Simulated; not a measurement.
# LaO6Sr2Ru, r2SCAN: a self-consistent calculation at fixed positions

Program: an electronic-structure code (development build), plane waves with its own PAW datasets. The cell is a known structure type with other elements put in, at an estimated volume. It was generated, and needn't be a real material.

## Input

Lengths are in Å, energies in eV and positions fractional. Keys for the starting density, mixing and convergence are left out.

```yaml
crystal:
  lattice:
    - [2.890899, 2.940219, 4.12868]
    - [2.893965, -2.920061, 4.12868]
    - [5.832423, 0.0, 0.0]
  atoms:
    - { symbol: La, position: [0.5, 0.5, 0.0] }
    - { symbol: O, position: [0.207, 0.749, 0.296] }
    - { symbol: O, position: [0.793, 0.251, 0.704] }
    - { symbol: O, position: [0.803, 0.247, 0.236] }
    - { symbol: O, position: [0.197, 0.753, 0.764] }
    - { symbol: Sr, position: [0.752, 0.74, 0.258] }
    - { symbol: Sr, position: [0.248, 0.26, 0.742] }
    - { symbol: Ru, position: [0.0, 0.0, 0.5] }
    - { symbol: O, position: [0.262, 0.188, 0.278] }
    - { symbol: O, position: [0.738, 0.812, 0.722] }
kpoints:
  mp_grid: { grid: [4, 4, 4], shift: [0.5, 0.5, 0.0] }
magnetization:
  spin_polarized: false
scf:
  occupations: { method: fermi_dirac, width: 0.0612 }
  lower_state_search: "off"
hamiltonian:
  pseudopotentials: { kind: paw }
  xc: r2scan
basis:
  ecutwfc: 500
```

## Result

- Free energy: -22685.8988 eV per cell, -2268.5899 eV per atom (its zero depends on the PAW datasets)
- Energy extrapolated to zero smearing: -22685.8444 eV per cell
- Valence electrons: 83
- k-points at the start of the run: 32
- Spin: not polarised

Electrons near each atom are the smooth valence density's integral over a sphere (radii in Å: La 1.40, O 0.95, Sr 1.40, Ru 1.40). The spheres may overlap, only waves up to 11 Å⁻¹ are summed, and the values aren't ionic charges.

| Atom | Electrons |
|---|---|
| La 1 | 8.65 |
| O 2 | 5.77 |
| O 3 | 5.77 |
| O 4 | 5.76 |
| O 5 | 5.76 |
| Sr 6 | 7.96 |
| Sr 7 | 7.96 |
| Ru 8 | 16.50 |
| O 9 | 5.77 |
| O 10 | 5.77 |

Long-wave Fourier components of the smooth valence density, as its integral over the cell times exp(-iG·r), in electrons:

| h k l | d, Å | Re | Im |
|---|---|---|---|
| 1 0 0 | 4.785 | 11.3 | 0.00 |
| 0 0 1 | 4.777 | -10.2 | 0.00 |
| 0 1 0 | 4.774 | 8.86 | 0.00 |
| 1 1 1 | 4.751 | -9.54 | 0.00 |
| 0 1 1 | 4.135 | -16.2 | 0.00 |
| 1 0 1 | 4.133 | -16.0 | 0.00 |
| 1 1 0 | 4.129 | 15.7 | 0.00 |
| 1 0 -1 | 2.930 | -13.7 | 0.00 |
| 1 -1 0 | 2.930 | 13.0 | 0.00 |
| 0 1 -1 | 2.924 | -14.1 | 0.00 |
| 2 1 1 | 2.917 | -14.1 | 0.00 |
| 1 1 2 | 2.916 | 13.5 | 0.00 |
| 1 2 1 | 2.913 | -14.0 | 0.00 |
| 1 -1 -1 | 2.500 | -1.70 | 0.00 |

This state isn't known to be the ground state.
